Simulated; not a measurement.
# V2Rb2Br6, a composed functional: a self-consistent calculation at fixed positions

Program: an electronic-structure code (development build), plane waves with its own PAW datasets. The cell is strained, with displaced atoms. It was generated, and needn't be a real material.

## Input

Lengths are in Å, energies in eV and positions fractional. Keys for the starting density, mixing and convergence are left out.

```yaml
crystal:
  lattice:
    - [7.511964, -0.152272, 0.21967]
    - [-3.887854, 6.256534, -0.027364]
    - [0.186221, 0.080729, 6.139781]
  atoms:
    - { symbol: V, position: [0.986338, 0.973776, 0.993473] }
    - { symbol: V, position: [0.993082, 0.9965, 0.489034] }
    - { symbol: Rb, position: [0.330317, 0.671424, 0.744391] }
    - { symbol: Rb, position: [0.67512, 0.339291, 0.246644] }
    - { symbol: Br, position: [0.170366, 0.332977, 0.268522] }
    - { symbol: Br, position: [0.845141, 0.167829, 0.734171] }
    - { symbol: Br, position: [0.663749, 0.82035, 0.249004] }
    - { symbol: Br, position: [0.837133, 0.673735, 0.756554] }
    - { symbol: Br, position: [0.164845, 0.825176, 0.23409] }
    - { symbol: Br, position: [0.332045, 0.17163, 0.745037] }
kpoints:
  mp_grid: { grid: [3, 3, 3], shift: [0.0, 0.5, 0.0] }
magnetization:
  spin_polarized: false
scf:
  occupations: { method: fermi_dirac }
  lower_state_search: "off"
hamiltonian:
  pseudopotentials: { kind: paw }
  xc: { exchange: { b88: 0.37, slater: 0.63 }, correlation: lda }
basis:
  ecutwfc: 420
```

## Result

- Free energy: -28720.6927 eV per cell, -2872.0693 eV per atom (its zero depends on the PAW datasets)
- Energy extrapolated to zero smearing: -28720.4348 eV per cell
- Valence electrons: 86
- k-points at the start of the run: 14
- Spin: not polarised

Electrons near each atom are the smooth valence density's integral over a sphere (radii in Å: V 1.40, Rb 1.40, Br 1.40). The spheres may overlap, only waves up to 11 Å⁻¹ are summed, and the values aren't ionic charges.

| Atom | Electrons |
|---|---|
| V 1 | 12.11 |
| V 2 | 12.10 |
| Rb 3 | 7.44 |
| Rb 4 | 7.44 |
| Br 5 | 6.15 |
| Br 6 | 6.14 |
| Br 7 | 6.16 |
| Br 8 | 6.21 |
| Br 9 | 6.12 |
| Br 10 | 6.13 |

Long-wave Fourier components of the smooth valence density, as its integral over the cell times exp(-iG·r), in electrons:

| h k l | d, Å | Re | Im |
|---|---|---|---|
| 1 -1 0 | 6.534 | 22.2 | -0.57 |
| 1 0 0 | 6.290 | 22.3 | 1.15 |
| 0 1 0 | 6.175 | 20.7 | 2.71 |
| 0 0 1 | 6.130 | -0.66 | -0.30 |
| 1 -1 1 | 4.557 | -2.68 | -2.82 |
| 1 0 1 | 4.540 | 2.61 | 0.82 |
| 0 1 1 | 4.413 | -1.95 | 3.44 |
| 1 -1 -1 | 4.389 | 2.14 | -2.49 |
| 0 1 -1 | 4.290 | 2.00 | 2.14 |
| 1 0 -1 | 4.254 | -2.78 | 0.68 |
| 2 -1 0 | 3.748 | 21.5 | 1.17 |
| 1 -2 0 | 3.675 | 21.0 | -1.64 |
| 1 1 0 | 3.545 | 20.6 | 2.44 |
| 2 -1 1 | 3.287 | -1.00 | -0.75 |

This state isn't known to be the ground state.
